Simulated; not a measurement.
# Ce4Se3O4, r2SCAN +U: a self-consistent calculation at fixed positions

Program: an electronic-structure code (development build), plane waves with its own PAW datasets. The cell is strained, with displaced atoms. It was generated, and needn't be a real material.

## Input

Lengths are in Å, energies in eV and positions fractional. Keys for the starting density, mixing and convergence are left out.

```yaml
crystal:
  lattice:
    - [-8.34955, 0.002961, 0.03726]
    - [0.001408, -3.90977, -0.001948]
    - [-0.029081, 1.958006, 6.278757]
  atoms:
    - { symbol: Ce, position: [0.995621, 0.991856, 0.007102] }
    - { symbol: Ce, position: [0.502138, 0.014196, 0.038275] }
    - { symbol: Ce, position: [0.759927, 0.683689, 0.378088] }
    - { symbol: Ce, position: [0.228721, 0.702821, 0.367021] }
    - { symbol: Se, position: [0.642737, 0.359677, 0.715113] }
    - { symbol: Se, position: [0.356519, 0.367553, 0.713759] }
    - { symbol: Se, position: [0.004796, 0.290509, 0.612028] }
    - { symbol: O, position: [0.7645, 0.073713, 0.168716] }
    - { symbol: O, position: [0.236933, 0.088808, 0.178327] }
    - { symbol: O, position: [0.991851, 0.576127, 0.166568] }
    - { symbol: O, position: [0.50045, 0.610752, 0.231462] }
kpoints:
  mp_grid: { grid: [2, 5, 3], shift: [0.0, 0.5, 0.5] }
magnetization:
  spin_polarized: false
scf:
  occupations: { method: fermi_dirac }
hamiltonian:
  pseudopotentials: { kind: paw }
  xc: r2scan
  hubbard:
    projectors: all-electron-ortho-atomic
    sites: [{ species: Ce, l: f, u_eff: 6.12 }]
basis:
  ecutwfc: 500
```

## Result

- Free energy: -45079.4274 eV per cell, -4098.1298 eV per atom (its zero depends on the PAW datasets)
- Energy extrapolated to zero smearing: -45079.2201 eV per cell
- Valence electrons: 120
- k-points at the start of the run: 16
- Spin: not polarised

Electrons near each atom are the smooth valence density's integral over a sphere (radii in Å: Ce 1.40, Se 1.40, O 0.95). The spheres may overlap, only waves up to 11 Å⁻¹ are summed, and the values aren't ionic charges.

| Atom | Electrons |
|---|---|
| Ce 1 | 9.52 |
| Ce 2 | 9.41 |
| Ce 3 | 9.38 |
| Ce 4 | 9.39 |
| Se 5 | 15.22 |
| Se 6 | 15.18 |
| Se 7 | 15.19 |
| O 8 | 5.82 |
| O 9 | 5.81 |
| O 10 | 5.85 |
| O 11 | 5.77 |

Eigenvalues of the Hubbard occupation matrices (for one spin):

- Ce 1 4f: 0.01 0.01 0.01 0.01 0.02 0.02 0.41
- Ce 2 4f: 0.01 0.01 0.01 0.01 0.01 0.02 0.46
- Ce 3 4f: 0.01 0.01 0.01 0.01 0.01 0.01 0.47
- Ce 4 4f: 0.01 0.01 0.01 0.01 0.01 0.01 0.46

Long-wave Fourier components of the smooth valence density, as its integral over the cell times exp(-iG·r), in electrons:

| h k l | d, Å | Re | Im |
|---|---|---|---|
| 1 0 0 | 8.349 | -0.65 | 0.30 |
| 0 0 1 | 6.278 | -3.45 | 1.18 |
| 1 0 1 | 5.039 | -5.06 | -6.78 |
| 1 0 -1 | 4.996 | -5.20 | 8.25 |
| 2 0 0 | 4.175 | 7.52 | -0.98 |
| 0 1 -1 | 3.734 | -12.5 | 20.7 |
| 0 1 0 | 3.732 | -10.8 | -18.6 |
| 2 0 1 | 3.491 | 10.0 | 9.80 |
| 2 0 -1 | 3.462 | 9.19 | -6.81 |
| 1 -1 1 | 3.413 | 2.06 | 1.74 |
| 1 1 0 | 3.410 | 6.00 | 0.10 |
| 1 -1 0 | 3.405 | 6.83 | -0.04 |
| 1 1 -1 | 3.404 | 4.31 | -0.60 |
| 0 0 2 | 3.139 | -21.5 | -26.5 |

This state isn't known to be the ground state.
